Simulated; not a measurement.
# K4ZnAs2, r2SCAN: a self-consistent calculation at fixed positions

Program: an electronic-structure code (development build), plane waves with its own PAW datasets. The cell is a slab in vacuum. It was generated, and needn't be a real material.

## Input

Lengths are in Å, energies in eV and positions fractional. Keys for the starting density, mixing and convergence are left out.

```yaml
crystal:
  lattice:
    - [5.80054, 0.0, 0.0]
    - [2.681331, 5.030906, 0.0]
    - [0.0, 0.0, 23.9506045]
  atoms:
    - { symbol: K, position: [0.796612, 0.829135, 0.3548971] }
    - { symbol: K, position: [0.572999, 0.439905, 0.6451029] }
    - { symbol: K, position: [0.877864, 0.832509, 0.56612466] }
    - { symbol: K, position: [0.44888, 0.497666, 0.44534179] }
    - { symbol: Zn, position: [0.165258, 0.190094, 0.49238682] }
    - { symbol: As, position: [0.172384, 0.101607, 0.59614425] }
    - { symbol: As, position: [0.223885, 0.109191, 0.40163257] }
kpoints:
  mp_grid: { grid: [4, 4, 1], shift: [0.0, 0.5, 0.0] }
magnetization:
  spin_polarized: false
scf:
  occupations: { method: fermi_dirac }
  lower_state_search: "off"
hamiltonian:
  pseudopotentials: { kind: paw }
  xc: r2scan
efield:
  axis: 3
  dipole_correction: true
basis:
  ecutwfc: 500
```

## Result

- Free energy: -19227.2798 eV per cell, -2746.7543 eV per atom (its zero depends on the PAW datasets)
- Energy extrapolated to zero smearing: -19227.2787 eV per cell
- Valence electrons: 78
- k-points at the start of the run: 8
- Spin: not polarised

Electrons near each atom are the smooth valence density's integral over a sphere (radii in Å: K 1.40, Zn 1.40, As 1.40). The spheres may overlap, only waves up to 11 Å⁻¹ are summed, and the values aren't ionic charges.

| Atom | Electrons |
|---|---|
| K 1 | 7.82 |
| K 2 | 7.82 |
| K 3 | 7.87 |
| K 4 | 7.85 |
| Zn 5 | 11.31 |
| As 6 | 13.97 |
| As 7 | 14.10 |

Long-wave Fourier components of the smooth valence density, as its integral over the cell times exp(-iG·r), in electrons:

| h k l | d, Å | Re | Im |
|---|---|---|---|
| 0 0 1 | 23.951 | -63.8 | -0.14 |
| 0 0 2 | 11.975 | 29.9 | 0.35 |
| 0 0 3 | 7.984 | 4.38 | -0.70 |
| 0 0 4 | 5.988 | -22.9 | 1.31 |
| 1 0 0 | 5.119 | 7.81 | -21.3 |
| 0 1 0 | 5.031 | 17.8 | -16.4 |
| 1 0 1 | 5.006 | -9.04 | 20.4 |
| 1 0 -1 | 5.006 | -6.60 | 20.9 |
| 1 1 0 | 4.930 | -8.04 | -19.1 |
| 0 1 1 | 4.923 | -11.8 | 11.2 |
| 0 1 -1 | 4.923 | -18.8 | 19.2 |
| 1 1 1 | 4.829 | 10.1 | 26.1 |
| 1 1 -1 | 4.829 | 4.70 | 7.75 |
| 0 0 5 | 4.790 | 22.4 | -2.28 |

This state isn't known to be the ground state.
